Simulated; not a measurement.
# Fe4B4Tm2, PBE: a self-consistent calculation at fixed positions

Program: an electronic-structure code (development build), plane waves with its own PAW datasets. The cell matches entry 1510692 of the Crystallography Open Database, at 0.963 times its volume per atom.

## Input

Lengths are in Å, energies in eV and positions fractional. Keys for the starting density, mixing and convergence are left out.

```yaml
crystal:
  lattice:
    - [0.0, 3.4635061, 0.0]
    - [1.73175305, -1.73175305, 4.61307014]
    - [-3.4635061, 0.0, 9.22614028]
  atoms:
    - { symbol: Fe, position: [0.125, 0.25, 0.625] }
    - { symbol: Fe, position: [0.625, 0.25, 0.125] }
    - { symbol: Fe, position: [0.375, 0.75, 0.875] }
    - { symbol: Fe, position: [0.875, 0.75, 0.375] }
    - { symbol: B, position: [0.1875, 0.375, 0.1875] }
    - { symbol: B, position: [0.6875, 0.375, 0.6875] }
    - { symbol: B, position: [0.3125, 0.625, 0.3125] }
    - { symbol: B, position: [0.8125, 0.625, 0.8125] }
    - { symbol: Tm, position: [0.0, 0.0, 0.0] }
    - { symbol: Tm, position: [0.5, 0.0, 0.5] }
  symmetry: { detect: false, time_reversal: true }
kpoints:
  mp_grid: { grid: [6, 6, 3], shift: [0.0, 0.0, 0.0] }
magnetization:
  spin_polarized: true
scf:
  occupations: { method: fermi_dirac }
  lower_state_search: "off"
hamiltonian:
  pseudopotentials: { kind: paw }
  xc: pbe
basis:
  ecutwfc: 420
```

## Result

- Free energy: -44372.3118 eV per cell, -4437.2312 eV per atom (its zero depends on the PAW datasets)
- Energy extrapolated to zero smearing: -44372.0159 eV per cell
- Valence electrons: 122
- k-points at the start of the run: 56
- Spin: collinear
- Total spin moment of the cell: about 7.8 μB

Electrons near each atom are the smooth valence density's integral over a sphere (radii in Å: Fe 1.40, B 1.15, Tm 1.40). The spheres may overlap, only waves up to 11 Å⁻¹ are summed, and the values aren't ionic charges. The spin moments are the program's own, from other spheres that don't overlap.

| Atom | Electrons | Spin moment, μB |
|---|---|---|
| Fe 1 | 16.50 | 1.22 |
| Fe 2 | 16.50 | 1.22 |
| Fe 3 | 16.50 | 1.22 |
| Fe 4 | 16.50 | 1.22 |
| B 5 | 3.03 | -0.07 |
| B 6 | 3.03 | -0.07 |
| B 7 | 3.03 | -0.07 |
| B 8 | 3.03 | -0.07 |
| Tm 9 | 21.07 | 1.53 |
| Tm 10 | 21.07 | 1.53 |

Long-wave Fourier components of the smooth valence density, as its integral over the cell times exp(-iG·r), in electrons:

| h k l | d, Å | Re | Im |
|---|---|---|---|
| 0 1 2 | 4.613 | -16.8 | 0.00 |
| 0 1 0 | 3.243 | 28.4 | 0.00 |
| 1 0 1 | 3.243 | 28.4 | 0.00 |
| 1 -1 -1 | 3.243 | 28.4 | 0.00 |
| 0 0 2 | 3.243 | 28.4 | 0.00 |
| 1 0 -1 | 2.449 | -8.77 | 0.00 |
| 1 -1 1 | 2.449 | -8.77 | 0.00 |
| 0 2 4 | 2.307 | 60.7 | 0.00 |
| 0 2 2 | 2.300 | 28.5 | 0.00 |
| 1 1 3 | 2.300 | 28.5 | 0.00 |
| 1 -2 -3 | 2.300 | 28.5 | 0.00 |
| 0 1 4 | 2.300 | 28.5 | 0.00 |
| 1 1 1 | 2.163 | 60.7 | 0.00 |
| 1 0 3 | 2.163 | 60.7 | 0.00 |

This state isn't known to be the ground state. An open f shell has many self-consistent states, and a run often ends in a higher one.
